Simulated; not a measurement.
# Ir2TbSi2, a composed functional: a self-consistent calculation at fixed positions

Program: an electronic-structure code (development build), plane waves with its own PAW datasets. The cell is a known structure type with other elements put in, then strained and with its atoms displaced. It was generated, and needn't be a real material.

## Input

Lengths are in Å, energies in eV and positions fractional. Keys for the starting density, mixing and convergence are left out.

```yaml
crystal:
  lattice:
    - [0.042633, 4.222624, 0.024253]
    - [4.018658, 0.042633, -0.085452]
    - [2.131834, 2.10391, -4.993989]
  atoms:
    - { symbol: Ir, position: [0.772656, 0.310456, 0.474917] }
    - { symbol: Ir, position: [0.203481, 0.731745, 0.520402] }
    - { symbol: Tb, position: [0.026954, 0.963209, 0.953938] }
    - { symbol: Si, position: [0.334553, 0.399117, 0.232702] }
    - { symbol: Si, position: [0.627333, 0.619064, 0.793038] }
kpoints:
  mp_grid: { grid: [5, 5, 4], shift: [0.5, 0.5, 0.5] }
magnetization:
  spin_polarized: false
scf:
  occupations: { method: fermi_dirac }
  lower_state_search: "off"
hamiltonian:
  pseudopotentials: { kind: paw }
  xc:
    exchange: { pbe: { weight: 1.0, kappa: 0.945, mu: 0.1422 } }
    correlation: { pbe: { weight: 1.0, beta: 0.0508 } }
basis:
  ecutwfc: 420
```

## Result

- Free energy: -34761.7049 eV per cell, -6952.3410 eV per atom (its zero depends on the PAW datasets)
- Energy extrapolated to zero smearing: -34761.2937 eV per cell
- Valence electrons: 61
- k-points at the start of the run: 50
- Spin: not polarised

Electrons near each atom are the smooth valence density's integral over a sphere (radii in Å: Ir 1.40, Tb 1.40, Si 1.40). The spheres may overlap, only waves up to 11 Å⁻¹ are summed, and the values aren't ionic charges.

| Atom | Electrons |
|---|---|
| Ir 1 | 16.18 |
| Ir 2 | 16.19 |
| Tb 3 | 16.99 |
| Si 4 | 4.12 |
| Si 5 | 3.95 |

Long-wave Fourier components of the smooth valence density, as the integral over the cell of the density times exp(-iG·r), in electrons:

| h k l | d, Å | Re | Im |
|---|---|---|---|
| 0 0 1 | 4.960 | -11.6 | 3.92 |
| 1 0 0 | 3.902 | 16.7 | -2.22 |
| 1 0 1 | 3.868 | 8.50 | 1.34 |
| 0 1 1 | 3.777 | 11.5 | 6.89 |
| 0 1 0 | 3.669 | 4.62 | 4.02 |
| 1 1 1 | 2.941 | -5.75 | 4.73 |
| 1 -1 0 | 2.879 | -6.52 | -7.99 |
| 1 0 -1 | 2.619 | 4.05 | -4.80 |
| 0 1 2 | 2.607 | 8.35 | 7.29 |
| 1 0 2 | 2.588 | 8.53 | 3.95 |
| 1 1 2 | 2.554 | 24.9 | 5.50 |
| 1 -1 -1 | 2.533 | 23.6 | -3.29 |
| 1 1 0 | 2.505 | 24.2 | -0.21 |
| 0 1 -1 | 2.502 | 16.5 | -1.44 |

This state isn't known to be the ground state. Spin polarisation was switched off, and a magnetic state may lie much lower.
